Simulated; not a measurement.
# Nd2Re2Ge2O2, PBE: a self-consistent calculation at fixed positions

Program: an electronic-structure code (development build), plane waves with its own PAW datasets. The cell is a known structure type with other elements put in, then strained and with its atoms displaced. It was generated, and needn't be a real material.

## Input

Lengths are in Å, energies in eV and positions fractional. Keys for the starting density, mixing and convergence are left out.

```yaml
crystal:
  lattice:
    - [3.97434, -0.105738, 0.029348]
    - [-0.105738, 3.983307, 0.009783]
    - [0.065615, 0.021873, 9.017024]
  atoms:
    - { symbol: Nd, position: [0.221603, 0.257023, 0.130234] }
    - { symbol: Nd, position: [0.737531, 0.76457, 0.866608] }
    - { symbol: Re, position: [0.749116, 0.245105, 0.498986] }
    - { symbol: Re, position: [0.2646, 0.738334, 0.497245] }
    - { symbol: Ge, position: [0.234921, 0.250163, 0.667581] }
    - { symbol: Ge, position: [0.750016, 0.749151, 0.330629] }
    - { symbol: O, position: [0.751657, 0.258419, 0.99885] }
    - { symbol: O, position: [0.251274, 0.742905, 0.998832] }
kpoints:
  mp_grid: { grid: [5, 5, 2], shift: [0.0, 0.0, 0.0] }
magnetization:
  spin_polarized: false
scf:
  occupations: { method: fermi_dirac }
  lower_state_search: "off"
hamiltonian:
  pseudopotentials: { kind: paw }
  xc: pbe
basis:
  ecutwfc: 420
```

## Result

- Free energy: -46126.0422 eV per cell, -5765.7553 eV per atom (its zero depends on the PAW datasets)
- Energy extrapolated to zero smearing: -46125.4731 eV per cell
- Valence electrons: 98
- k-points at the start of the run: 26
- Spin: not polarised

Electrons near each atom are the smooth valence density's integral over a sphere (radii in Å: Nd 1.40, Re 1.40, Ge 1.40, O 0.95). The spheres may overlap, only waves up to 11 Å⁻¹ are summed, and the values aren't ionic charges.

| Atom | Electrons |
|---|---|
| Nd 1 | 11.60 |
| Nd 2 | 11.58 |
| Re 3 | 13.79 |
| Re 4 | 13.79 |
| Ge 5 | 13.41 |
| Ge 6 | 13.44 |
| O 7 | 5.70 |
| O 8 | 5.69 |

Long-wave Fourier components of the smooth valence density, as its integral over the cell times exp(-iG·r), in electrons:

| h k l | d, Å | Re | Im |
|---|---|---|---|
| 0 0 1 | 9.016 | -12.2 | -0.15 |
| 0 0 2 | 4.508 | 19.5 | 0.52 |
| 0 1 0 | 3.979 | -0.60 | -0.05 |
| 1 0 0 | 3.970 | 0.93 | 0.20 |
| 1 0 1 | 3.653 | 7.78 | -0.65 |
| 0 1 1 | 3.648 | 7.14 | 0.87 |
| 0 1 -1 | 3.633 | -6.71 | -0.88 |
| 1 0 -1 | 3.614 | -5.74 | 0.62 |
| 0 0 3 | 3.005 | 1.66 | -0.37 |
| 1 0 2 | 3.002 | -30.5 | -2.92 |
| 0 1 2 | 2.991 | -30.4 | 0.36 |
| 0 1 -2 | 2.975 | 28.7 | -1.28 |
| 1 0 -2 | 2.958 | 27.5 | 2.03 |
| 1 -1 0 | 2.888 | 6.73 | 4.86 |

This state isn't known to be the ground state.
